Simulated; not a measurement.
# ZnClI6Sr2, r2SCAN: a self-consistent calculation at fixed positions

Program: an electronic-structure code (development build), plane waves with its own PAW datasets. The cell is a known structure type with other elements put in, at an estimated volume. It was generated, and needn't be a real material.

## Input

Lengths are in Å, energies in eV and positions fractional. Keys for the starting density, mixing and convergence are left out.

```yaml
crystal:
  lattice:
    - [0.0, 5.525556, 5.525556]
    - [5.525556, 0.0, 5.525556]
    - [5.525556, 5.525556, 0.0]
  atoms:
    - { symbol: Zn, position: [0.5, 0.5, 0.5] }
    - { symbol: Cl, position: [0.0, 0.0, 0.0] }
    - { symbol: I, position: [0.725, 0.275, 0.275] }
    - { symbol: I, position: [0.275, 0.725, 0.275] }
    - { symbol: I, position: [0.275, 0.725, 0.725] }
    - { symbol: I, position: [0.725, 0.275, 0.725] }
    - { symbol: I, position: [0.275, 0.275, 0.725] }
    - { symbol: I, position: [0.725, 0.725, 0.275] }
    - { symbol: Sr, position: [0.25, 0.25, 0.25] }
    - { symbol: Sr, position: [0.75, 0.75, 0.75] }
kpoints:
  mp_grid: { grid: [3, 3, 3], shift: [0.0, 0.0, 0.0] }
magnetization:
  spin_polarized: false
scf:
  occupations: { method: fermi_dirac, width: 0.0292 }
  lower_state_search: "off"
hamiltonian:
  pseudopotentials: { kind: paw }
  xc: r2scan
basis:
  ecutwfc: 500
```

## Result

- Free energy: -56694.8129 eV per cell, -5669.4813 eV per atom (its zero depends on the PAW datasets)
- Energy extrapolated to zero smearing: -56694.7919 eV per cell
- Valence electrons: 141
- k-points at the start of the run: 4
- Spin: not polarised

Electrons near each atom are the smooth valence density's integral over a sphere (radii in Å: Zn 1.40, Cl 1.28, I 1.40, Sr 1.40). The spheres may overlap, only waves up to 11 Å⁻¹ are summed, and the values aren't ionic charges.

| Atom | Electrons |
|---|---|
| Zn 1 | 12.08 |
| Cl 2 | 6.21 |
| I 3 | 15.20 |
| I 4 | 15.20 |
| I 5 | 15.20 |
| I 6 | 15.20 |
| I 7 | 15.20 |
| I 8 | 15.20 |
| Sr 9 | 7.82 |
| Sr 10 | 7.82 |

Long-wave Fourier components of the smooth valence density, as its integral over the cell times exp(-iG·r), in electrons:

| h k l | d, Å | Re | Im |
|---|---|---|---|
| 0 0 1 | 6.380 | -18.7 | 0.00 |
| 0 1 0 | 6.380 | -18.7 | 0.00 |
| 1 0 0 | 6.380 | -18.7 | 0.00 |
| 1 1 1 | 6.380 | -18.7 | 0.00 |
| 0 1 1 | 5.526 | 32.1 | 0.00 |
| 1 0 1 | 5.526 | 32.1 | 0.00 |
| 1 1 0 | 5.526 | 32.1 | 0.00 |
| 0 1 -1 | 3.907 | 3.63 | 0.00 |
| 1 0 -1 | 3.907 | 3.63 | 0.00 |
| 1 1 2 | 3.907 | 3.63 | 0.00 |
| 1 2 1 | 3.907 | 3.63 | 0.00 |
| 1 -1 0 | 3.907 | 3.63 | 0.00 |
| 2 1 1 | 3.907 | 3.63 | 0.00 |
| 0 1 2 | 3.332 | -1.74 | 0.00 |

This state isn't known to be the ground state.
